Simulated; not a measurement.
# Tb3Mn3SiGa2, PBE: a self-consistent calculation at fixed positions

Program: an electronic-structure code (development build), plane waves with its own PAW datasets. The cell is strained, with displaced atoms. It was generated, and needn't be a real material.

## Input

Lengths are in Å, energies in eV and positions fractional. Keys for the starting density, mixing and convergence are left out.

```yaml
crystal:
  lattice:
    - [6.928359, -0.004725, 0.007463]
    - [-3.468271, 6.006175, 0.000474]
    - [0.004563, 0.002969, 4.237239]
  atoms:
    - { symbol: Tb, position: [0.56152, 0.988743, 0.512019] }
    - { symbol: Tb, position: [0.431065, 0.436346, 0.504344] }
    - { symbol: Tb, position: [0.000637, 0.569869, 0.516432] }
    - { symbol: Mn, position: [0.238672, 0.00474, 0.003345] }
    - { symbol: Mn, position: [0.75082, 0.750599, 0.00934] }
    - { symbol: Mn, position: [0.998789, 0.236023, 0.988782] }
    - { symbol: Si, position: [0.005721, 0.9974, 0.503018] }
    - { symbol: Ga, position: [0.32854, 0.667278, 0.002367] }
    - { symbol: Ga, position: [0.672952, 0.338211, 0.984804] }
kpoints:
  mp_grid: { grid: [3, 3, 4], shift: [0.0, 0.0, 0.0] }
magnetization:
  spin_polarized: false
scf:
  occupations: { method: fermi_dirac }
  lower_state_search: "off"
hamiltonian:
  pseudopotentials: { kind: paw }
  xc: pbe
basis:
  ecutwfc: 420
```

## Result

- Free energy: -49714.3423 eV per cell, -5523.8158 eV per atom (its zero depends on the PAW datasets)
- Energy extrapolated to zero smearing: -49713.0686 eV per cell
- Valence electrons: 132
- k-points at the start of the run: 19
- Spin: not polarised

Electrons near each atom are the smooth valence density's integral over a sphere (radii in Å: Tb 1.40, Mn 1.40, Si 1.40, Ga 1.40). The spheres may overlap, only waves up to 11 Å⁻¹ are summed, and the values aren't ionic charges.

| Atom | Electrons |
|---|---|
| Tb 1 | 16.90 |
| Tb 2 | 16.91 |
| Tb 3 | 16.92 |
| Mn 4 | 14.28 |
| Mn 5 | 14.29 |
| Mn 6 | 14.27 |
| Si 7 | 3.23 |
| Ga 8 | 12.23 |
| Ga 9 | 12.20 |

Long-wave Fourier components of the smooth valence density, as its integral over the cell times exp(-iG·r), in electrons:

| h k l | d, Å | Re | Im |
|---|---|---|---|
| 1 -1 0 | 6.005 | -6.39 | 0.57 |
| 0 1 0 | 6.004 | -7.85 | 1.66 |
| 1 0 0 | 5.997 | -7.14 | -0.69 |
| 0 0 1 | 4.237 | 13.0 | 3.79 |
| 1 -2 0 | 3.468 | -3.43 | 0.87 |
| 1 0 1 | 3.465 | 11.4 | 1.33 |
| 0 1 1 | 3.464 | 13.3 | -2.56 |
| 2 -1 0 | 3.464 | -3.80 | -0.17 |
| 1 -1 1 | 3.464 | 11.9 | -3.47 |
| 1 1 0 | 3.464 | -3.86 | -3.86 |
| 1 -1 -1 | 3.460 | 11.8 | 2.00 |
| 0 1 -1 | 3.460 | 9.46 | -0.31 |
| 1 0 -1 | 3.457 | 12.9 | 0.22 |
| 2 -2 0 | 3.002 | 8.80 | -0.35 |

This state isn't known to be the ground state.
